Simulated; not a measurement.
# HoPb, a composed functional: a self-consistent calculation at fixed positions

Program: an electronic-structure code (development build), plane waves with its own PAW datasets. The cell is a known structure type with other elements put in, at an estimated volume. It was generated, and needn't be a real material.

## Input

Lengths are in Å, energies in eV and positions fractional. Keys for the starting density, mixing and convergence are left out.

```yaml
crystal:
  lattice:
    - [0.0, 3.09795, 3.09795]
    - [3.09795, 0.0, 3.09795]
    - [3.09795, 3.09795, 0.0]
  atoms:
    - { symbol: Ho, position: [0.0, 0.0, 0.0] }
    - { symbol: Pb, position: [0.5, 0.5, 0.5] }
kpoints:
  mp_grid: { grid: [3, 3, 3], shift: [0, 0, 0] }
magnetization:
  spin_polarized: false
scf:
  occupations: { method: methfessel_paxton, width: 0.2114 }
hamiltonian:
  pseudopotentials: { kind: paw }
  xc:
    exchange: pbe
    correlation: pbe
    exx: [{ coeff: 0.336, omega: 0.717 }, { coeff: 0.036 }]
basis:
  ecutwfc: 420
```

## Result

The hybrid ran on the mesh above. Its free energy and density were then corrected to a 5×5×5 mesh, by adding the change that a PBE run showed between the two meshes.

- Free energy: -23225.7784 eV per cell, -11612.8892 eV per atom (its zero depends on the PAW datasets)
- Valence electrons: 35
- Spin: not polarised

Electrons near each atom are the smooth valence density's integral over a sphere (radii in Å: Ho 1.40, Pb 1.40). The spheres may overlap, only waves up to 11 Å⁻¹ are summed, and the values aren't ionic charges.

| Atom | Electrons |
|---|---|
| Ho 1 | 18.78 |
| Pb 2 | 12.27 |

Long-wave Fourier components of the smooth valence density, as its integral over the cell times exp(-iG·r), in electrons:

| h k l | d, Å | Re | Im |
|---|---|---|---|
| 0 0 1 | 3.577 | 6.04 | 0.00 |
| 0 1 0 | 3.577 | 6.04 | 0.00 |
| 1 0 0 | 3.577 | 6.04 | 0.00 |
| 1 1 1 | 3.577 | 6.04 | 0.00 |
| 0 1 1 | 3.098 | 21.4 | 0.00 |
| 1 0 1 | 3.098 | 21.4 | 0.00 |
| 1 1 0 | 3.098 | 21.4 | 0.00 |
| 1 2 1 | 2.191 | 15.2 | 0.00 |
| 2 1 1 | 2.191 | 15.2 | 0.00 |
| 0 1 -1 | 2.191 | 15.2 | 0.00 |
| 1 0 -1 | 2.191 | 15.2 | 0.00 |
| 1 1 2 | 2.191 | 15.2 | 0.00 |
| 1 -1 0 | 2.191 | 15.2 | 0.00 |
| 0 1 2 | 1.868 | 4.87 | 0.00 |

A later search on this cell and these settings reached a lower state, so the state above isn't the ground state.
